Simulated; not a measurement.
# AgIn, PBE: a self-consistent calculation at fixed positions

Program: an electronic-structure code (development build), plane waves with its own PAW datasets. The cell is a known structure type with other elements put in, then strained and with its atoms displaced. It was generated, and needn't be a real material.

## Input

Lengths are in Å, energies in eV and positions fractional. Keys for the starting density, mixing and convergence are left out.

```yaml
crystal:
  lattice:
    - [-0.035031, 2.850905, 2.774185]
    - [2.823483, -0.061544, 2.800698]
    - [2.764592, 2.818527, -0.002653]
  atoms:
    - { symbol: Ag, position: [0.01957, 0.04746, 0.992943] }
    - { symbol: In, position: [0.494208, 0.409636, 0.579515] }
kpoints:
  mp_grid: { grid: [6, 5, 6], shift: [0.5, 0.5, 0.0] }
magnetization:
  spin_polarized: false
scf:
  occupations: { method: fermi_dirac }
  lower_state_search: "off"
hamiltonian:
  pseudopotentials: { kind: paw }
  xc: pbe
basis:
  ecutwfc: 420
```

## Result

- Free energy: -13187.3653 eV per cell, -6593.6826 eV per atom (its zero depends on the PAW datasets)
- Energy extrapolated to zero smearing: -13187.3541 eV per cell
- Valence electrons: 32
- k-points at the start of the run: 90
- Spin: not polarised

Electrons near each atom are the smooth valence density's integral over a sphere (radii in Å: Ag 1.40, In 1.40). The spheres may overlap, only waves up to 11 Å⁻¹ are summed, and the values aren't ionic charges.

| Atom | Electrons |
|---|---|
| Ag 1 | 18.25 |
| In 2 | 11.61 |

Long-wave Fourier components of the smooth valence density, as its integral over the cell times exp(-iG·r), in electrons:

| h k l | d, Å | Re | Im |
|---|---|---|---|
| 0 1 0 | 3.314 | 5.99 | -8.42 |
| 1 0 0 | 3.272 | 5.19 | -1.95 |
| 0 0 1 | 3.224 | 6.22 | 4.45 |
| 1 1 1 | 3.220 | 4.36 | -5.74 |
| 1 0 1 | 2.864 | 18.6 | -4.16 |
| 0 1 1 | 2.810 | 18.6 | -2.53 |
| 1 1 0 | 2.789 | 16.6 | -0.92 |
| 1 -1 0 | 2.040 | 12.6 | -0.98 |
| 0 1 -1 | 2.008 | 10.2 | 1.35 |
| 2 1 1 | 1.988 | 11.9 | -3.31 |
| 1 2 1 | 1.988 | 10.1 | -2.25 |
| 1 1 2 | 1.974 | 12.1 | -4.47 |
| 1 0 -1 | 1.971 | 12.0 | 1.00 |
| 1 -1 1 | 1.742 | 4.64 | 4.78 |

This state isn't known to be the ground state.
